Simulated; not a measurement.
# KCa4O6Br, r2SCAN: a self-consistent calculation at fixed positions

Program: an electronic-structure code (development build), plane waves with its own PAW datasets. The cell is a known structure type with other elements put in, at an estimated volume. It was generated, and needn't be a real material.

## Input

Lengths are in Å, energies in eV and positions fractional. Keys for the starting density, mixing and convergence are left out.

```yaml
crystal:
  lattice:
    - [5.445966, 0.0, 0.0]
    - [-2.722983, 4.716349, 0.0]
    - [0.0, 0.0, 9.276892]
  atoms:
    - { symbol: K, position: [0.0, 0.0, 0.5] }
    - { symbol: Ca, position: [0.33333, 0.66667, 0.20796] }
    - { symbol: Ca, position: [0.66666, 0.33333, 0.20796] }
    - { symbol: Ca, position: [0.33333, 0.66667, 0.79204] }
    - { symbol: Ca, position: [0.66667, 0.33334, 0.79204] }
    - { symbol: O, position: [0.5, 0.0, 0.3171] }
    - { symbol: O, position: [0.5, 0.5, 0.3171] }
    - { symbol: O, position: [0.0, 0.5, 0.3171] }
    - { symbol: O, position: [0.0, 0.5, 0.6829] }
    - { symbol: O, position: [0.5, 0.5, 0.6829] }
    - { symbol: O, position: [0.5, 0.0, 0.6829] }
    - { symbol: Br, position: [0.0, 0.0, 0.0] }
kpoints:
  mp_grid: { grid: [4, 4, 2], shift: [0.0, 0.0, 0.5] }
magnetization:
  spin_polarized: false
scf:
  occupations: { method: fermi_dirac, width: 0.0425 }
  lower_state_search: "off"
hamiltonian:
  pseudopotentials: { kind: paw }
  xc: r2scan
basis:
  ecutwfc: 500
```

## Result

- Free energy: -15025.8743 eV per cell, -1252.1562 eV per atom (its zero depends on the PAW datasets)
- Energy extrapolated to zero smearing: -15025.8182 eV per cell
- Valence electrons: 92
- k-points at the start of the run: 4
- Spin: not polarised

Electrons near each atom are the smooth valence density's integral over a sphere (radii in Å: K 1.40, Ca 1.40, O 0.95, Br 1.40). The spheres may overlap, only waves up to 11 Å⁻¹ are summed, and the values aren't ionic charges.

| Atom | Electrons |
|---|---|
| K 1 | 7.77 |
| Ca 2 | 9.96 |
| Ca 3 | 9.96 |
| Ca 4 | 9.96 |
| Ca 5 | 9.96 |
| O 6 | 5.65 |
| O 7 | 5.65 |
| O 8 | 5.65 |
| O 9 | 5.65 |
| O 10 | 5.65 |
| O 11 | 5.65 |
| Br 12 | 6.05 |

Long-wave Fourier components of the smooth valence density, as its integral over the cell times exp(-iG·r), in electrons:

| h k l | d, Å | Re | Im |
|---|---|---|---|
| 0 0 1 | 9.277 | -7.19 | 0.00 |
| 0 1 0 | 4.716 | -14.4 | 0.00 |
| 1 0 0 | 4.716 | -14.4 | 0.00 |
| 1 -1 0 | 4.716 | -14.4 | 0.00 |
| 0 0 2 | 4.638 | -36.4 | 0.00 |
| 0 1 1 | 4.204 | -1.16 | 0.00 |
| 0 1 -1 | 4.204 | -1.16 | 0.00 |
| 1 0 1 | 4.204 | -1.16 | 0.00 |
| 1 0 -1 | 4.204 | -1.16 | 0.00 |
| 1 -1 1 | 4.204 | -1.16 | 0.00 |
| 1 -1 -1 | 4.204 | -1.16 | 0.00 |
| 0 1 2 | 3.307 | 26.1 | 0.00 |
| 0 1 -2 | 3.307 | 26.1 | 0.00 |
| 1 0 2 | 3.307 | 26.1 | 0.00 |

This state isn't known to be the ground state.
